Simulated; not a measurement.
# CoSe4SnAg2, r2SCAN +U with spin-orbit coupling: a self-consistent calculation at fixed positions

Program: an electronic-structure code (development build), plane waves with its own PAW datasets. The cell is a known structure type with other elements put in, then strained and with its atoms displaced. It was generated, and needn't be a real material.

## Input

Lengths are in Å, energies in eV and positions fractional. Keys for the starting density, mixing and convergence are left out.

```yaml
crystal:
  lattice:
    - [-0.003548, 5.938948, -0.018891]
    - [5.905806, -0.003548, -0.019584]
    - [2.970677, 2.986557, -5.949504]
  atoms:
    - { symbol: Co, position: [0.992318, 0.997392, 0.021645], spin: 3, spin_axis: [0.40751, 0.40969, -0.81614] }
    - { symbol: Se, position: [0.306691, 0.390965, 0.758183] }
    - { symbol: Se, position: [0.547649, 0.112123, 0.325038] }
    - { symbol: Se, position: [0.893696, 0.87674, 0.73147] }
    - { symbol: Se, position: [0.106417, 0.636704, 0.252258] }
    - { symbol: Sn, position: [0.494135, 0.464458, 0.981548] }
    - { symbol: Ag, position: [0.790458, 0.232378, 0.507493] }
    - { symbol: Ag, position: [0.257149, 0.765469, 0.515945] }
kpoints:
  mp_grid: { grid: [4, 4, 3], shift: [0.5, 0.0, 0.5] }
magnetization:
  noncollinear: true
  spin_orbit: true
scf:
  occupations: { method: fermi_dirac, width: 0.1249 }
hamiltonian:
  pseudopotentials: { kind: paw_fr }
  xc: r2scan
  hubbard:
    projectors: all-electron-ortho-atomic
    sites: [{ species: Co, l: d, u_eff: 1.87 }]
basis:
  ecutwfc: 500
```

## Result

- Free energy: -48249.5705 eV per cell, -6031.1963 eV per atom (its zero depends on the PAW datasets)
- Energy extrapolated to zero smearing: -48249.5506 eV per cell
- Valence electrons: 133
- k-points at the start of the run: 48
- Spin: spinor wavefunctions
- Total spin moment of the cell: about (1.2, 1.2, -2.4) μB

Electrons near each atom are the smooth valence density's integral over a sphere (radii in Å: Co 1.39, Se 1.40, Sn 1.40, Ag 1.40). The spheres may overlap, only waves up to 11 Å⁻¹ are summed, and the values aren't ionic charges. The spin moments are the program's own, under a smooth weight round each atom that overlaps its neighbours', so an atom can show some of a neighbour's spin and they needn't add up to the total.

| Atom | Electrons | Spin moment (x, y, z), μB |
|---|---|---|
| Co 1 | 15.96 | 1.00, 1.01, -2.01 |
| Se 2 | 15.27 | 0.02, 0.02, -0.03 |
| Se 3 | 15.29 | 0.01, 0.01, -0.02 |
| Se 4 | 15.22 | 0.01, 0.01, -0.03 |
| Se 5 | 15.11 | 0.02, 0.02, -0.04 |
| Sn 6 | 12.12 | 0.00, 0.00, -0.01 |
| Ag 7 | 18.21 | 0.01, 0.01, -0.01 |
| Ag 8 | 18.59 | 0.01, 0.01, -0.02 |

Eigenvalues of the Hubbard occupation matrices (spin and orbital together):

- Co 1 3d: 0.09 0.15 0.18 0.98 0.99 0.99 0.99 0.99 1.00 1.00

Long-wave Fourier components of the smooth valence density, as its integral over the cell times exp(-iG·r), in electrons:

| h k l | d, Å | Re | Im |
|---|---|---|---|
| 0 0 1 | 5.930 | -14.4 | 3.11 |
| 1 0 1 | 5.324 | 5.24 | 1.01 |
| 0 1 1 | 5.301 | -4.70 | -4.04 |
| 1 0 0 | 5.297 | 10.9 | -9.16 |
| 0 1 0 | 5.273 | 8.15 | 0.27 |
| 1 -1 0 | 4.190 | -5.88 | 0.79 |
| 1 1 1 | 4.185 | -5.76 | 7.41 |
| 1 1 2 | 3.434 | 46.9 | -52.5 |
| 1 -1 -1 | 3.422 | 63.4 | -43.1 |
| 1 -1 1 | 3.422 | 41.5 | 37.5 |
| 1 1 0 | 3.405 | 39.7 | 43.7 |
| 1 0 2 | 3.301 | -1.41 | -7.79 |
| 0 1 2 | 3.295 | 20.5 | -8.56 |
| 1 0 -1 | 3.281 | 4.64 | -5.29 |

This state isn't known to be the ground state.
